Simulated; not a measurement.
# BaNbO3, PBE with spin-orbit coupling: a self-consistent calculation at fixed positions

Program: an electronic-structure code (development build), plane waves with its own PAW datasets. The cell is a known structure type with other elements put in, then strained and with its atoms displaced. It was generated, and needn't be a real material.

## Input

Lengths are in Å, energies in eV and positions fractional. Keys for the starting density, mixing and convergence are left out.

```yaml
crystal:
  lattice:
    - [4.105385, 0.00611, -0.014697]
    - [0.00611, 4.079152, 0.002241]
    - [-0.014783, 0.002254, 4.059169]
  atoms:
    - { symbol: Ba, position: [0.991771, 0.009637, 0.004958] }
    - { symbol: Nb, position: [0.511487, 0.500402, 0.495407], spin: 1, spin_axis: [0.99999, 0.00149, -0.00358] }
    - { symbol: O, position: [0.502642, 0.492266, 0.977301] }
    - { symbol: O, position: [0.496817, 0.001173, 0.514603] }
    - { symbol: O, position: [0.004129, 0.524948, 0.497493] }
kpoints:
  mp_grid: { grid: [5, 5, 5], shift: [0.0, 0.5, 0.5] }
magnetization:
  noncollinear: true
  spin_orbit: true
scf:
  occupations: { method: gaussian, width: 0.0272 }
hamiltonian:
  pseudopotentials: { kind: paw_fr }
  xc: pbe
basis:
  ecutwfc: 420
```

## Result

- Free energy: -12216.5332 eV per cell, -2443.3066 eV per atom (its zero depends on the PAW datasets)
- Energy extrapolated to zero smearing: -12216.5330 eV per cell
- Valence electrons: 41
- k-points at the start of the run: 125
- Spin: spinor wavefunctions
- Total spin moment of the cell: about (0.3, 0.0, 0.0) μB

Electrons near each atom are the smooth valence density's integral over a sphere (radii in Å: Ba 1.40, Nb 1.40, O 0.95). The spheres may overlap, only waves up to 11 Å⁻¹ are summed, and the values aren't ionic charges. The spin moments are the program's own, under a smooth weight round each atom that overlaps its neighbours', so an atom can show some of a neighbour's spin and they needn't add up to the total.

| Atom | Electrons | Spin moment (x, y, z), μB |
|---|---|---|
| Ba 1 | 7.43 | 0.00, 0.00, 0.00 |
| Nb 2 | 11.93 | 0.16, 0.00, 0.00 |
| O 3 | 5.75 | 0.02, 0.00, 0.00 |
| O 4 | 5.74 | 0.02, 0.00, 0.00 |
| O 5 | 5.74 | 0.05, 0.00, 0.00 |

Long-wave Fourier components of the smooth valence density, as the integral over the cell of the density times exp(-iG·r), in electrons:

| h k l | d, Å | Re | Im |
|---|---|---|---|
| 1 0 0 | 4.105 | -8.57 | 0.77 |
| 0 1 0 | 4.079 | -8.53 | 0.22 |
| 0 0 1 | 4.059 | -8.61 | 0.72 |
| 1 1 0 | 2.898 | 5.31 | 0.38 |
| 1 0 -1 | 2.897 | 5.24 | 1.00 |
| 1 -1 0 | 2.889 | 5.22 | -1.08 |
| 0 1 1 | 2.879 | 5.23 | -1.15 |
| 1 0 1 | 2.876 | 5.19 | -1.05 |
| 0 1 -1 | 2.876 | 5.15 | -1.00 |
| 1 1 -1 | 2.363 | 8.03 | -0.21 |
| 1 -1 -1 | 2.360 | 7.98 | 0.86 |
| 1 1 1 | 2.354 | 7.96 | -0.10 |
| 1 -1 1 | 2.347 | 7.99 | 0.95 |
| 2 0 0 | 2.053 | 14.4 | -0.60 |

This state isn't known to be the ground state.
